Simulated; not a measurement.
# HgC4F6, a composed functional: a self-consistent calculation at fixed positions

Program: an electronic-structure code (development build), plane waves with its own PAW datasets. The cell is a crystal's, with a point defect. It was generated, and needn't be a real material.

## Input

Lengths are in Å, energies in eV and positions fractional. Keys for the starting density, mixing and convergence are left out.

```yaml
crystal:
  lattice:
    - [4.866171, -0.079577, -0.018349]
    - [-1.748766, 5.503762, -0.087086]
    - [-2.060155, -2.396969, 5.786168]
  atoms:
    - { symbol: Hg, position: [0.994653, 0.007183, 0.999826] }
    - { symbol: C, position: [0.202319, 0.128751, 0.808848] }
    - { symbol: C, position: [0.795511, 0.87159, 0.193603] }
    - { symbol: F, position: [0.386362, 0.008806, 0.743775] }
    - { symbol: F, position: [0.606436, 0.98151, 0.246135] }
    - { symbol: F, position: [0.194896, 0.316211, 0.734134] }
    - { symbol: C, position: [0.805921, 0.681206, 0.264634] }
    - { symbol: F, position: [0.323368, 0.403736, 0.620674] }
    - { symbol: F, position: [0.681506, 0.595441, 0.387438] }
    - { symbol: F, position: [0.026495, 0.461496, 0.78441] }
    - { symbol: C, position: [0.963429, 0.53108, 0.217382] }
kpoints:
  mp_grid: { grid: [4, 4, 3], shift: [0.0, 0.5, 0.5] }
magnetization:
  spin_polarized: false
scf:
  occupations: { method: fermi_dirac }
  lower_state_search: "off"
hamiltonian:
  pseudopotentials: { kind: paw }
  xc: { exchange: { rpbe: 0.63, slater: 0.37 }, correlation: lda }
basis:
  ecutwfc: 420
```

## Result

- Free energy: -19612.0370 eV per cell, -1782.9125 eV per atom (its zero depends on the PAW datasets)
- Energy extrapolated to zero smearing: -19611.9541 eV per cell
- Valence electrons: 78
- k-points at the start of the run: 24
- Spin: not polarised

Electrons near each atom are the smooth valence density's integral over a sphere (radii in Å: Hg 1.40, C 1.06, F 0.96). The spheres may overlap, only waves up to 11 Å⁻¹ are summed, and the values aren't ionic charges.

| Atom | Electrons |
|---|---|
| Hg 1 | 18.88 |
| C 2 | 4.90 |
| C 3 | 4.86 |
| F 4 | 6.77 |
| F 5 | 6.83 |
| F 6 | 7.68 |
| C 7 | 5.68 |
| F 8 | 7.13 |
| F 9 | 6.94 |
| F 10 | 6.88 |
| C 11 | 3.72 |

Long-wave Fourier components of the smooth valence density, as its integral over the cell times exp(-iG·r), in electrons:

| h k l | d, Å | Re | Im |
|---|---|---|---|
| 0 0 1 | 5.736 | 11.1 | 6.17 |
| 0 1 0 | 5.010 | 9.80 | -3.97 |
| 0 1 -1 | 4.870 | 3.46 | 3.51 |
| 1 0 -1 | 4.386 | -8.32 | -3.46 |
| 1 -1 0 | 4.238 | 20.1 | 4.35 |
| 1 0 0 | 4.163 | 14.5 | -2.58 |
| 1 -1 -1 | 3.580 | 8.69 | 2.43 |
| 1 -1 1 | 3.260 | 3.37 | 0.87 |
| 0 1 1 | 3.189 | 36.3 | -4.92 |
| 0 1 -2 | 3.082 | 13.0 | 4.33 |
| 1 1 -1 | 3.077 | 9.60 | 5.48 |
| 1 0 -2 | 3.056 | 17.3 | 2.06 |
| 0 0 2 | 2.868 | -14.2 | 0.11 |
| 1 0 1 | 2.837 | 41.3 | 4.56 |

This state isn't known to be the ground state.
